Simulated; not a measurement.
# W2Li2O8Ni, PBE: a self-consistent calculation at fixed positions

Program: an electronic-structure code (development build), plane waves with its own PAW datasets. The cell is strained, with displaced atoms. It was generated, and needn't be a real material.

## Input

Lengths are in Å, energies in eV and positions fractional. Keys for the starting density, mixing and convergence are left out.

```yaml
crystal:
  lattice:
    - [4.926354, 0.000709, 0.003136]
    - [-2.416074, 5.068452, -0.008176]
    - [0.15521, 2.183497, 5.420484]
  atoms:
    - { symbol: W, position: [0.248508, 0.528361, 0.663844] }
    - { symbol: W, position: [0.75477, 0.438676, 0.347294] }
    - { symbol: Li, position: [0.020237, 0.100074, 0.217101] }
    - { symbol: Li, position: [0.987875, 0.90248, 0.766698] }
    - { symbol: O, position: [0.930764, 0.250759, 0.926605] }
    - { symbol: O, position: [0.066919, 0.772022, 0.054337] }
    - { symbol: O, position: [0.491923, 0.785776, 0.806595] }
    - { symbol: O, position: [0.465987, 0.204785, 0.203812] }
    - { symbol: O, position: [0.549043, 0.707528, 0.359048] }
    - { symbol: O, position: [0.43635, 0.265097, 0.665677] }
    - { symbol: O, position: [0.023402, 0.705935, 0.571056] }
    - { symbol: O, position: [0.982678, 0.288153, 0.469845] }
    - { symbol: Ni, position: [0.506227, 0.008226, 0.001008] }
kpoints:
  mp_grid: { grid: [4, 4, 4], shift: [0.5, 0.0, 0.5] }
magnetization:
  spin_polarized: false
scf:
  occupations: { method: fermi_dirac }
  lower_state_search: "off"
hamiltonian:
  pseudopotentials: { kind: paw }
  xc: pbe
basis:
  ecutwfc: 420
```

## Result

- Free energy: -31561.4037 eV per cell, -2427.8003 eV per atom (its zero depends on the PAW datasets)
- Energy extrapolated to zero smearing: -31561.3212 eV per cell
- Valence electrons: 100
- k-points at the start of the run: 32
- Spin: not polarised

Electrons near each atom are the smooth valence density's integral over a sphere (radii in Å: W 1.40, Li 1.40, O 0.95, Ni 1.38). The spheres may overlap, only waves up to 11 Å⁻¹ are summed, and the values aren't ionic charges.

| Atom | Electrons |
|---|---|
| W 1 | 13.63 |
| W 2 | 13.21 |
| Li 3 | 3.54 |
| Li 4 | 3.95 |
| O 5 | 5.81 |
| O 6 | 5.68 |
| O 7 | 5.70 |
| O 8 | 5.69 |
| O 9 | 5.72 |
| O 10 | 5.73 |
| O 11 | 5.82 |
| O 12 | 5.92 |
| Ni 13 | 18.16 |

Long-wave Fourier components of the smooth valence density, as its integral over the cell times exp(-iG·r), in electrons:

| h k l | d, Å | Re | Im |
|---|---|---|---|
| 0 0 1 | 5.423 | 2.09 | 2.74 |
| 0 1 0 | 4.704 | -1.25 | -2.91 |
| 0 1 1 | 4.473 | 24.1 | -0.52 |
| 1 -1 0 | 4.364 | -21.4 | -0.20 |
| 1 0 0 | 4.362 | -10.8 | -1.51 |
| 1 0 1 | 3.778 | 2.26 | 1.21 |
| 1 -1 -1 | 3.681 | 0.25 | -0.54 |
| 1 -1 1 | 3.175 | -26.6 | -1.51 |
| 1 0 -1 | 3.115 | -24.8 | -1.49 |
| 0 1 -1 | 3.038 | 31.5 | 1.35 |
| 0 1 2 | 2.854 | 13.9 | -0.58 |
| 1 1 1 | 2.760 | -21.4 | 1.21 |
| 1 -2 -1 | 2.722 | -22.1 | 1.96 |
| 0 0 2 | 2.712 | 7.08 | -0.28 |

This state isn't known to be the ground state.
